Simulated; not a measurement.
# YbS2Na, PBE: a self-consistent calculation at fixed positions

Program: an electronic-structure code (development build), plane waves with its own PAW datasets. The cell is strained, with displaced atoms. It was generated, and needn't be a real material.

## Input

Lengths are in Å, energies in eV and positions fractional. Keys for the starting density, mixing and convergence are left out.

```yaml
crystal:
  lattice:
    - [3.952873, 0.025488, -0.109987]
    - [-1.954363, 3.515843, 0.018377]
    - [-2.154551, 1.092152, 6.436523]
  atoms:
    - { symbol: Yb, position: [0.968194, 0.011852, 0.985053] }
    - { symbol: S, position: [0.234056, 0.733364, 0.781954] }
    - { symbol: S, position: [0.735048, 0.238039, 0.242716] }
    - { symbol: Na, position: [0.502676, 0.489922, 0.520405] }
kpoints:
  mp_grid: { grid: [5, 5, 3], shift: [0.5, 0.5, 0.0] }
magnetization:
  spin_polarized: false
scf:
  occupations: { method: fermi_dirac }
  lower_state_search: "off"
hamiltonian:
  pseudopotentials: { kind: paw }
  xc: pbe
basis:
  ecutwfc: 420
```

## Result

- Free energy: -17091.6935 eV per cell, -4272.9234 eV per atom (its zero depends on the PAW datasets)
- Energy extrapolated to zero smearing: -17091.5902 eV per cell
- Valence electrons: 45
- k-points at the start of the run: 38
- Spin: not polarised

Electrons near each atom are the smooth valence density's integral over a sphere (radii in Å: Yb 1.40, S 1.32, Na 1.40). The spheres may overlap, only waves up to 11 Å⁻¹ are summed, and the values aren't ionic charges.

| Atom | Electrons |
|---|---|
| Yb 1 | 22.01 |
| S 2 | 5.44 |
| S 3 | 5.28 |
| Na 4 | 8.29 |

Long-wave Fourier components of the smooth valence density, as its integral over the cell times exp(-iG·r), in electrons:

| h k l | d, Å | Re | Im |
|---|---|---|---|
| 0 0 1 | 6.385 | 14.6 | 2.93 |
| 0 1 0 | 3.482 | 10.5 | -1.74 |
| 1 -1 -1 | 3.397 | 9.50 | 2.78 |
| 1 0 0 | 3.372 | 10.1 | 3.55 |
| 1 0 -1 | 3.321 | 17.9 | 1.51 |
| 0 1 1 | 3.288 | 17.9 | -0.19 |
| 0 0 2 | 3.192 | 17.6 | 2.35 |
| 1 -1 0 | 3.188 | 17.2 | 4.01 |
| 0 1 -1 | 2.869 | 27.0 | -0.61 |
| 1 -1 -2 | 2.840 | 26.8 | 3.26 |
| 1 0 1 | 2.729 | 25.5 | 3.63 |
| 1 0 -2 | 2.649 | 7.97 | -1.56 |
| 0 1 2 | 2.568 | 7.67 | 2.90 |
| 1 -1 1 | 2.507 | 7.03 | 6.54 |

This state isn't known to be the ground state.
